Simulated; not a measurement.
# Ca2S2, r2SCAN: a self-consistent calculation at fixed positions

Program: an electronic-structure code (development build), plane waves with its own PAW datasets. The cell is strained, with displaced atoms. It was generated, and needn't be a real material.

## Input

Lengths are in Å, energies in eV and positions fractional. Keys for the starting density, mixing and convergence are left out.

```yaml
crystal:
  lattice:
    - [-2.814428, 5.763287, 2.592364]
    - [2.859515, -0.079783, 2.797017]
    - [2.817808, 2.902371, -0.038076]
  atoms:
    - { symbol: Ca, position: [0.991795, 0.011715, 0.979749] }
    - { symbol: Ca, position: [0.524738, 0.477216, 0.946147] }
    - { symbol: S, position: [0.272266, 0.748211, 0.499188] }
    - { symbol: S, position: [0.758568, 0.272462, 0.438587] }
kpoints:
  mp_grid: { grid: [3, 5, 6], shift: [0.5, 0.0, 0.5] }
magnetization:
  spin_polarized: false
scf:
  occupations: { method: fermi_dirac }
  lower_state_search: "off"
hamiltonian:
  pseudopotentials: { kind: paw }
  xc: r2scan
basis:
  ecutwfc: 500
```

## Result

- Free energy: -5464.4722 eV per cell, -1366.1181 eV per atom (its zero depends on the PAW datasets)
- Energy extrapolated to zero smearing: -5464.4722 eV per cell
- Valence electrons: 32
- k-points at the start of the run: 45
- Spin: not polarised

Electrons near each atom are the smooth valence density's integral over a sphere (radii in Å: Ca 1.40, S 1.32). The spheres may overlap, only waves up to 11 Å⁻¹ are summed, and the values aren't ionic charges.

| Atom | Electrons |
|---|---|
| Ca 1 | 8.45 |
| Ca 2 | 8.49 |
| S 3 | 5.40 |
| S 4 | 5.49 |

Long-wave Fourier components of the smooth valence density, as the integral over the cell of the density times exp(-iG·r), in electrons:

| h k l | d, Å | Re | Im |
|---|---|---|---|
| 1 0 0 | 6.396 | -0.37 | 1.71 |
| 1 0 1 | 3.518 | 1.62 | 0.12 |
| 0 1 0 | 3.421 | -0.49 | -1.32 |
| 0 1 1 | 3.412 | -0.08 | -2.62 |
| 1 -1 0 | 3.357 | 5.44 | -0.84 |
| 0 0 1 | 3.291 | 5.58 | 1.56 |
| 1 1 1 | 3.235 | 5.50 | 2.35 |
| 2 0 0 | 3.198 | 5.60 | -0.03 |
| 2 0 1 | 2.909 | 15.8 | 1.42 |
| 1 -1 -1 | 2.827 | 14.3 | -4.28 |
| 1 1 0 | 2.762 | 15.0 | -0.94 |
| 2 -1 0 | 2.664 | 1.11 | 3.03 |
| 1 0 -1 | 2.559 | 0.01 | 2.10 |
| 2 1 1 | 2.547 | 0.75 | -0.14 |

This state isn't known to be the ground state.
